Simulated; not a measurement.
# Ga4Pt12, r2SCAN: a self-consistent calculation at fixed positions

Program: an electronic-structure code (development build), plane waves with its own PAW datasets. The cell matches entry 1523390 of the Crystallography Open Database, at 1.016 times its volume per atom.

## Input

Lengths are in Å, energies in eV and positions fractional. Keys for the starting density, mixing and convergence are left out.

```yaml
crystal:
  lattice:
    - [5.50118186, 0.0, 0.0]
    - [0.0, 5.50118186, 0.0]
    - [0.0, 0.0, 7.92762096]
  atoms:
    - { symbol: Ga, position: [0.0, 0.5, 0.258] }
    - { symbol: Ga, position: [0.5, 0.0, 0.258] }
    - { symbol: Ga, position: [0.5, 0.0, 0.742] }
    - { symbol: Ga, position: [0.0, 0.5, 0.742] }
    - { symbol: Pt, position: [0.231, 0.731, 0.0] }
    - { symbol: Pt, position: [0.269, 0.231, 0.0] }
    - { symbol: Pt, position: [0.769, 0.269, 0.0] }
    - { symbol: Pt, position: [0.731, 0.769, 0.0] }
    - { symbol: Pt, position: [0.0, 0.0, 0.251] }
    - { symbol: Pt, position: [0.5, 0.5, 0.749] }
    - { symbol: Pt, position: [0.0, 0.0, 0.749] }
    - { symbol: Pt, position: [0.5, 0.5, 0.251] }
    - { symbol: Pt, position: [0.29, 0.79, 0.5] }
    - { symbol: Pt, position: [0.21, 0.29, 0.5] }
    - { symbol: Pt, position: [0.71, 0.21, 0.5] }
    - { symbol: Pt, position: [0.79, 0.71, 0.5] }
kpoints:
  mp_grid: { grid: [3, 3, 3], shift: [0.5, 0.5, 0.5] }
magnetization:
  spin_polarized: false
scf:
  occupations: { method: gaussian, width: 0.0179 }
  lower_state_search: "off"
hamiltonian:
  pseudopotentials: { kind: paw }
  xc: r2scan
basis:
  ecutwfc: 500
```

## Result

- Free energy: -165609.6431 eV per cell, -10350.6027 eV per atom (its zero depends on the PAW datasets)
- Energy extrapolated to zero smearing: -165609.6395 eV per cell
- Valence electrons: 268
- k-points at the start of the run: 6
- Spin: not polarised

Electrons near each atom are the smooth valence density's integral over a sphere (radii in Å: Ga 1.40, Pt 1.40). The spheres may overlap, only waves up to 11 Å⁻¹ are summed, and the values aren't ionic charges.

| Atom | Electrons |
|---|---|
| Ga 1 | 12.28 |
| Ga 2 | 12.28 |
| Ga 3 | 12.28 |
| Ga 4 | 12.28 |
| Pt 5 | 17.09 |
| Pt 6 | 17.09 |
| Pt 7 | 17.09 |
| Pt 8 | 17.09 |
| Pt 9 | 17.09 |
| Pt 10 | 17.09 |
| Pt 11 | 17.09 |
| Pt 12 | 17.09 |
| Pt 13 | 17.18 |
| Pt 14 | 17.18 |
| Pt 15 | 17.18 |
| Pt 16 | 17.18 |

Long-wave Fourier components of the smooth valence density, as its integral over the cell times exp(-iG·r), in electrons:

| h k l | d, Å | Re | Im |
|---|---|---|---|
| 0 0 1 | 7.928 | -2.86 | 0.00 |
| 0 0 2 | 3.964 | 12.4 | 0.00 |
| 1 1 0 | 3.890 | 7.81 | 0.00 |
| 1 -1 0 | 3.890 | 7.81 | 0.00 |
| 1 1 1 | 3.492 | 4.01 | 0.00 |
| 1 1 -1 | 3.492 | 4.01 | 0.00 |
| 1 -1 1 | 3.492 | 4.01 | 0.00 |
| 1 -1 -1 | 3.492 | 4.01 | 0.00 |
| 1 1 2 | 2.776 | -8.88 | 0.00 |
| 1 1 -2 | 2.776 | -8.88 | 0.00 |
| 1 -1 2 | 2.776 | -8.88 | 0.00 |
| 1 -1 -2 | 2.776 | -8.88 | 0.00 |
| 0 2 0 | 2.751 | 0.69 | 0.00 |
| 2 0 0 | 2.751 | 0.69 | 0.00 |

This state isn't known to be the ground state.
